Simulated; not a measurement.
# ThPd2Ge2, PBE: a self-consistent calculation at fixed positions

Program: an electronic-structure code (development build), plane waves with its own PAW datasets. The cell is strained, with displaced atoms. It was generated, and needn't be a real material.

## Input

Lengths are in Å, energies in eV and positions fractional. Keys for the starting density, mixing and convergence are left out.

```yaml
crystal:
  lattice:
    - [-0.016471, 4.29695, -0.00921]
    - [4.268182, -0.016471, 0.028038]
    - [2.092876, 2.151073, -5.087013]
  atoms:
    - { symbol: Th, position: [0.00311, 0.020637, 0.974411] }
    - { symbol: Pd, position: [0.731404, 0.220266, 0.527611] }
    - { symbol: Pd, position: [0.27152, 0.76949, 0.503701] }
    - { symbol: Ge, position: [0.298511, 0.402602, 0.291567] }
    - { symbol: Ge, position: [0.637505, 0.614365, 0.762804] }
kpoints:
  mp_grid: { grid: [5, 5, 4], shift: [0.0, 0.5, 0.0] }
magnetization:
  spin_polarized: false
scf:
  occupations: { method: fermi_dirac }
  lower_state_search: "off"
hamiltonian:
  pseudopotentials: { kind: paw }
  xc: pbe
basis:
  ecutwfc: 420
```

## Result

- Free energy: -35772.6240 eV per cell, -7154.5248 eV per atom (its zero depends on the PAW datasets)
- Energy extrapolated to zero smearing: -35772.5862 eV per cell
- Valence electrons: 76
- k-points at the start of the run: 51
- Spin: not polarised

Electrons near each atom are the smooth valence density's integral over a sphere (radii in Å: Th 1.40, Pd 1.40, Ge 1.40). The spheres may overlap, only waves up to 11 Å⁻¹ are summed, and the values aren't ionic charges.

| Atom | Electrons |
|---|---|
| Th 1 | 8.46 |
| Pd 2 | 17.64 |
| Pd 3 | 17.62 |
| Ge 4 | 13.41 |
| Ge 5 | 13.32 |

Long-wave Fourier components of the smooth valence density, as its integral over the cell times exp(-iG·r), in electrons:

| h k l | d, Å | Re | Im |
|---|---|---|---|
| 0 0 1 | 5.096 | -24.9 | 4.64 |
| 1 0 1 | 3.965 | -11.0 | 0.15 |
| 0 1 0 | 3.955 | -7.23 | 0.30 |
| 1 0 0 | 3.953 | -8.07 | -2.22 |
| 0 1 1 | 3.918 | -8.02 | 3.00 |
| 1 -1 0 | 3.040 | -2.40 | 5.94 |
| 1 1 1 | 3.017 | 0.20 | 1.34 |
| 0 1 -1 | 2.675 | 10.3 | -0.01 |
| 1 0 2 | 2.670 | 14.5 | -0.85 |
| 1 0 -1 | 2.660 | 22.3 | 5.83 |
| 0 1 2 | 2.641 | 17.4 | -5.56 |
| 1 -1 1 | 2.625 | 28.4 | -1.71 |
| 1 1 0 | 2.603 | 19.6 | -0.37 |
| 1 -1 -1 | 2.597 | 15.5 | -2.46 |

This state isn't known to be the ground state.
